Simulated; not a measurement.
# Rh4Ti4, r2SCAN: a self-consistent calculation at fixed positions

Program: an electronic-structure code (development build), plane waves with its own PAW datasets. The cell is strained, with displaced atoms. It was generated, and needn't be a real material.

## Input

Lengths are in Å, energies in eV and positions fractional. Keys for the starting density, mixing and convergence are left out.

```yaml
crystal:
  lattice:
    - [4.211136, 0.003513, -0.035342]
    - [0.003513, 4.054461, 0.028042]
    - [-0.056811, 0.045077, 6.784435]
  atoms:
    - { symbol: Rh, position: [0.042233, 0.999781, 0.980311] }
    - { symbol: Rh, position: [0.96114, 0.978474, 0.510014] }
    - { symbol: Ti, position: [0.033725, 0.485655, 0.256829] }
    - { symbol: Ti, position: [0.982957, 0.474648, 0.747388] }
    - { symbol: Ti, position: [0.509291, 0.997663, 0.25217] }
    - { symbol: Ti, position: [0.487739, 0.014227, 0.740878] }
    - { symbol: Rh, position: [0.473324, 0.526306, 0.011943] }
    - { symbol: Rh, position: [0.465025, 0.471118, 0.496635] }
kpoints:
  mp_grid: { grid: [4, 5, 3], shift: [0.0, 0.0, 0.5] }
magnetization:
  spin_polarized: false
scf:
  occupations: { method: fermi_dirac, width: 0.0208 }
  lower_state_search: "off"
hamiltonian:
  pseudopotentials: { kind: paw }
  xc: r2scan
basis:
  ecutwfc: 500
```

## Result

- Free energy: -35684.1216 eV per cell, -4460.5152 eV per atom (its zero depends on the PAW datasets)
- Energy extrapolated to zero smearing: -35684.1142 eV per cell
- Valence electrons: 116
- k-points at the start of the run: 31
- Spin: not polarised

Electrons near each atom are the smooth valence density's integral over a sphere (radii in Å: Rh 1.40, Ti 1.40). The spheres may overlap, only waves up to 11 Å⁻¹ are summed, and the values aren't ionic charges.

| Atom | Electrons |
|---|---|
| Rh 1 | 16.54 |
| Rh 2 | 16.57 |
| Ti 3 | 11.15 |
| Ti 4 | 11.17 |
| Ti 5 | 11.14 |
| Ti 6 | 11.21 |
| Rh 7 | 16.53 |
| Rh 8 | 16.61 |

Long-wave Fourier components of the smooth valence density, as its integral over the cell times exp(-iG·r), in electrons:

| h k l | d, Å | Re | Im |
|---|---|---|---|
| 0 0 1 | 6.783 | -1.49 | 1.38 |
| 1 0 0 | 4.211 | -0.57 | -6.54 |
| 0 1 0 | 4.054 | 0.40 | -1.32 |
| 1 0 -1 | 3.605 | 1.39 | -9.00 |
| 1 0 1 | 3.551 | -1.63 | -1.87 |
| 0 1 1 | 3.501 | 1.35 | 6.06 |
| 0 1 -1 | 3.459 | -1.47 | -0.76 |
| 0 0 2 | 3.392 | 14.7 | -0.13 |
| 1 1 0 | 2.923 | 11.9 | 4.71 |
| 1 -1 0 | 2.918 | 13.0 | 4.07 |
| 1 -1 -1 | 2.701 | -3.76 | -1.49 |
| 1 1 -1 | 2.686 | -1.00 | -10.9 |
| 1 1 1 | 2.683 | 4.82 | -8.94 |
| 1 0 -2 | 2.663 | -1.18 | -6.05 |

This state isn't known to be the ground state.
